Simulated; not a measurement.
# Mg3Ce, PBE: a self-consistent calculation at fixed positions

Program: an electronic-structure code (development build), plane waves with its own PAW datasets. The cell matches entry 1524389 of the Crystallography Open Database, at 1.048 times its volume per atom.

## Input

Lengths are in Å, energies in eV and positions fractional. Keys for the starting density, mixing and convergence are left out.

```yaml
crystal:
  lattice:
    - [0.0, 3.780505, 3.780505]
    - [3.780505, 0.0, 3.780505]
    - [3.780505, 3.780505, 0.0]
  atoms:
    - { symbol: Mg, position: [0.25, 0.25, 0.25] }
    - { symbol: Mg, position: [0.75, 0.75, 0.75] }
    - { symbol: Mg, position: [0.5, 0.5, 0.5] }
    - { symbol: Ce, position: [0.0, 0.0, 0.0] }
kpoints:
  mp_grid: { grid: [4, 4, 4], shift: [0.0, 0.0, 0.0] }
magnetization:
  spin_polarized: false
scf:
  occupations: { method: fermi_dirac }
  lower_state_search: "off"
hamiltonian:
  pseudopotentials: { kind: paw }
  xc: pbe
basis:
  ecutwfc: 420
```

## Result

- Free energy: -12347.1411 eV per cell, -3086.7853 eV per atom (its zero depends on the PAW datasets)
- Energy extrapolated to zero smearing: -12346.9929 eV per cell
- Valence electrons: 42
- k-points at the start of the run: 8
- Spin: not polarised

Electrons near each atom are the smooth valence density's integral over a sphere (radii in Å: Mg 1.40, Ce 1.40). The spheres may overlap, only waves up to 11 Å⁻¹ are summed, and the values aren't ionic charges.

| Atom | Electrons |
|---|---|
| Mg 1 | 8.90 |
| Mg 2 | 8.90 |
| Mg 3 | 8.80 |
| Ce 4 | 9.33 |

Long-wave Fourier components of the smooth valence density, as its integral over the cell times exp(-iG·r), in electrons:

| h k l | d, Å | Re | Im |
|---|---|---|---|
| 0 0 1 | 4.365 | -0.93 | 0.00 |
| 0 1 0 | 4.365 | -0.93 | 0.00 |
| 1 0 0 | 4.365 | -0.93 | 0.00 |
| 1 1 1 | 4.365 | -0.93 | 0.00 |
| 0 1 1 | 3.780 | -1.55 | 0.00 |
| 1 0 1 | 3.780 | -1.55 | 0.00 |
| 1 1 0 | 3.780 | -1.55 | 0.00 |
| 0 1 -1 | 2.673 | 23.7 | 0.00 |
| 1 0 -1 | 2.673 | 23.7 | 0.00 |
| 1 1 2 | 2.673 | 23.7 | 0.00 |
| 1 2 1 | 2.673 | 23.7 | 0.00 |
| 1 -1 0 | 2.673 | 23.7 | 0.00 |
| 2 1 1 | 2.673 | 23.7 | 0.00 |
| 0 1 2 | 2.280 | -3.63 | 0.00 |

This state isn't known to be the ground state.
